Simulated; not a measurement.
# O6Ba2Te2Yb2Pd6, PBE: a self-consistent calculation at fixed positions

Program: an electronic-structure code (development build), plane waves with its own PAW datasets. The cell is a stack of two films. It was generated, and needn't be a real material.

## Input

Lengths are in Å, energies in eV and positions fractional. Keys for the starting density, mixing and convergence are left out.

```yaml
crystal:
  lattice:
    - [4.390513, -0.007524, -0.000985]
    - [-0.010112, 5.888323, -0.050949]
    - [-0.003053, -0.117542, 13.702021]
  atoms:
    - { symbol: O, position: [0.841272, 0.196461, 0.179118] }
    - { symbol: O, position: [0.350698, 0.694573, 0.375758] }
    - { symbol: O, position: [0.344896, 0.164039, 0.37048] }
    - { symbol: O, position: [0.846843, 0.663435, 0.181906] }
    - { symbol: O, position: [0.432416, 0.427274, 0.058287] }
    - { symbol: O, position: [0.774595, 0.929915, 0.488614] }
    - { symbol: Ba, position: [0.865529, 0.430385, 0.381614] }
    - { symbol: Ba, position: [0.329104, 0.928745, 0.170535] }
    - { symbol: Te, position: [0.816751, 0.428158, 0.086144] }
    - { symbol: Te, position: [0.372375, 0.924589, 0.469344] }
    - { symbol: Yb, position: [0.392013, 0.287809, 0.723238] }
    - { symbol: Yb, position: [0.385247, 0.786819, 0.918583] }
    - { symbol: Pd, position: [0.88497, 0.037661, 0.629057] }
    - { symbol: Pd, position: [0.885764, 0.536658, 0.821885] }
    - { symbol: Pd, position: [0.886381, 0.527808, 0.627339] }
    - { symbol: Pd, position: [0.884543, 0.039528, 0.824023] }
    - { symbol: Pd, position: [0.385376, 0.777426, 0.724326] }
    - { symbol: Pd, position: [0.389214, 0.281876, 0.91741] }
kpoints:
  mp_grid: { grid: [4, 3, 2], shift: [0.5, 0.0, 0.0] }
magnetization:
  spin_polarized: false
scf:
  occupations: { method: fermi_dirac }
  lower_state_search: "off"
hamiltonian:
  pseudopotentials: { kind: paw }
  xc: pbe
basis:
  ecutwfc: 420
```

## Result

- Free energy: -98694.4291 eV per cell, -5483.0238 eV per atom (its zero depends on the PAW datasets)
- Energy extrapolated to zero smearing: -98694.1792 eV per cell
- Valence electrons: 244
- k-points at the start of the run: 12
- Spin: not polarised

Electrons near each atom are the smooth valence density's integral over a sphere (radii in Å: O 0.95, Ba 1.40, Te 1.40, Yb 1.40, Pd 1.40). The spheres may overlap, only waves up to 11 Å⁻¹ are summed, and the values aren't ionic charges.

| Atom | Electrons |
|---|---|
| O 1 | 5.71 |
| O 2 | 5.74 |
| O 3 | 5.65 |
| O 4 | 5.71 |
| O 5 | 5.87 |
| O 6 | 5.81 |
| Ba 7 | 7.36 |
| Ba 8 | 7.35 |
| Te 9 | 15.17 |
| Te 10 | 14.91 |
| Yb 11 | 22.17 |
| Yb 12 | 22.13 |
| Pd 13 | 17.30 |
| Pd 14 | 17.26 |
| Pd 15 | 17.19 |
| Pd 16 | 17.24 |
| Pd 17 | 17.24 |
| Pd 18 | 17.35 |

Long-wave Fourier components of the smooth valence density, as its integral over the cell times exp(-iG·r), in electrons:

| h k l | d, Å | Re | Im |
|---|---|---|---|
| 0 0 1 | 13.700 | 12.1 | 70.4 |
| 0 0 2 | 6.850 | -19.9 | 7.62 |
| 0 1 0 | 5.888 | -1.10 | -1.03 |
| 0 1 -1 | 5.443 | -23.6 | -9.46 |
| 0 1 1 | 5.376 | -20.9 | -4.13 |
| 0 0 3 | 4.567 | -7.93 | -15.3 |
| 0 1 -2 | 4.504 | 17.3 | -2.66 |
| 0 1 2 | 4.428 | -5.07 | 20.9 |
| 1 0 0 | 4.391 | -14.6 | -0.97 |
| 1 0 -1 | 4.182 | -18.9 | -1.96 |
| 1 0 1 | 4.181 | -8.36 | -9.12 |
| 1 0 -2 | 3.697 | -43.6 | 20.9 |
| 1 0 2 | 3.696 | 20.1 | -30.4 |
| 0 1 -3 | 3.639 | -7.23 | -25.8 |

This state isn't known to be the ground state.
